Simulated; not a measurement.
# Ir4Se8, a composed functional: a self-consistent calculation at fixed positions

Program: an electronic-structure code (development build), plane waves with its own PAW datasets. The cell is a known structure type with other elements put in, then strained and with its atoms displaced. It was generated, and needn't be a real material.

## Input

Lengths are in Å, energies in eV and positions fractional. Keys for the starting density, mixing and convergence are left out.

```yaml
crystal:
  lattice:
    - [6.02169, 0.085669, 0.028717]
    - [0.085669, 5.985562, -0.012495]
    - [0.028717, -0.012495, 6.131929]
  atoms:
    - { symbol: Ir, position: [0.97677, 0.993736, 0.969517] }
    - { symbol: Ir, position: [0.472419, 0.009496, 0.509628] }
    - { symbol: Ir, position: [0.46828, 0.496386, 0.002925] }
    - { symbol: Ir, position: [0.981171, 0.508069, 0.554288] }
    - { symbol: Se, position: [0.353092, 0.371571, 0.375667] }
    - { symbol: Se, position: [0.150527, 0.641541, 0.876348] }
    - { symbol: Se, position: [0.807465, 0.135296, 0.613119] }
    - { symbol: Se, position: [0.673243, 0.830474, 0.152446] }
    - { symbol: Se, position: [0.643153, 0.628195, 0.627339] }
    - { symbol: Se, position: [0.881505, 0.342798, 0.156314] }
    - { symbol: Se, position: [0.115167, 0.814074, 0.365149] }
    - { symbol: Se, position: [0.341626, 0.14203, 0.846447] }
kpoints:
  mp_grid: { grid: [3, 3, 3], shift: [0.5, 0.0, 0.5] }
magnetization:
  spin_polarized: false
scf:
  occupations: { method: fermi_dirac, width: 0.0373 }
  lower_state_search: "off"
hamiltonian:
  pseudopotentials: { kind: paw }
  xc: { exchange: rpbe, correlation: lyp }
basis:
  ecutwfc: 420
```

## Result

- Free energy: -91535.6427 eV per cell, -7627.9702 eV per atom (its zero depends on the PAW datasets)
- Energy extrapolated to zero smearing: -91535.6264 eV per cell
- Valence electrons: 196
- k-points at the start of the run: 14
- Spin: not polarised

Electrons near each atom are the smooth valence density's integral over a sphere (radii in Å: Ir 1.40, Se 1.40). The spheres may overlap, only waves up to 11 Å⁻¹ are summed, and the values aren't ionic charges.

| Atom | Electrons |
|---|---|
| Ir 1 | 16.19 |
| Ir 2 | 16.27 |
| Ir 3 | 16.17 |
| Ir 4 | 16.43 |
| Se 5 | 15.19 |
| Se 6 | 15.54 |
| Se 7 | 15.33 |
| Se 8 | 15.17 |
| Se 9 | 15.40 |
| Se 10 | 15.06 |
| Se 11 | 15.18 |
| Se 12 | 15.33 |

Long-wave Fourier components of the smooth valence density, as its integral over the cell times exp(-iG·r), in electrons:

| h k l | d, Å | Re | Im |
|---|---|---|---|
| 0 0 1 | 6.132 | -5.24 | 5.32 |
| 1 0 0 | 6.020 | 2.97 | 0.91 |
| 0 1 0 | 5.984 | -5.64 | 3.04 |
| 1 0 1 | 4.316 | 8.27 | -7.23 |
| 1 1 0 | 4.306 | -0.79 | 11.7 |
| 0 1 -1 | 4.292 | -3.02 | -0.70 |
| 1 0 -1 | 4.275 | 1.58 | -3.46 |
| 0 1 1 | 4.273 | 3.56 | 4.47 |
| 1 -1 0 | 4.184 | 1.46 | 0.26 |
| 1 1 1 | 3.530 | 21.9 | -1.62 |
| 1 1 -1 | 3.518 | 19.4 | 3.60 |
| 1 -1 1 | 3.472 | 31.0 | 4.22 |
| 1 -1 -1 | 3.441 | 18.1 | 12.3 |
| 0 0 2 | 3.066 | 26.0 | -3.41 |

This state isn't known to be the ground state.
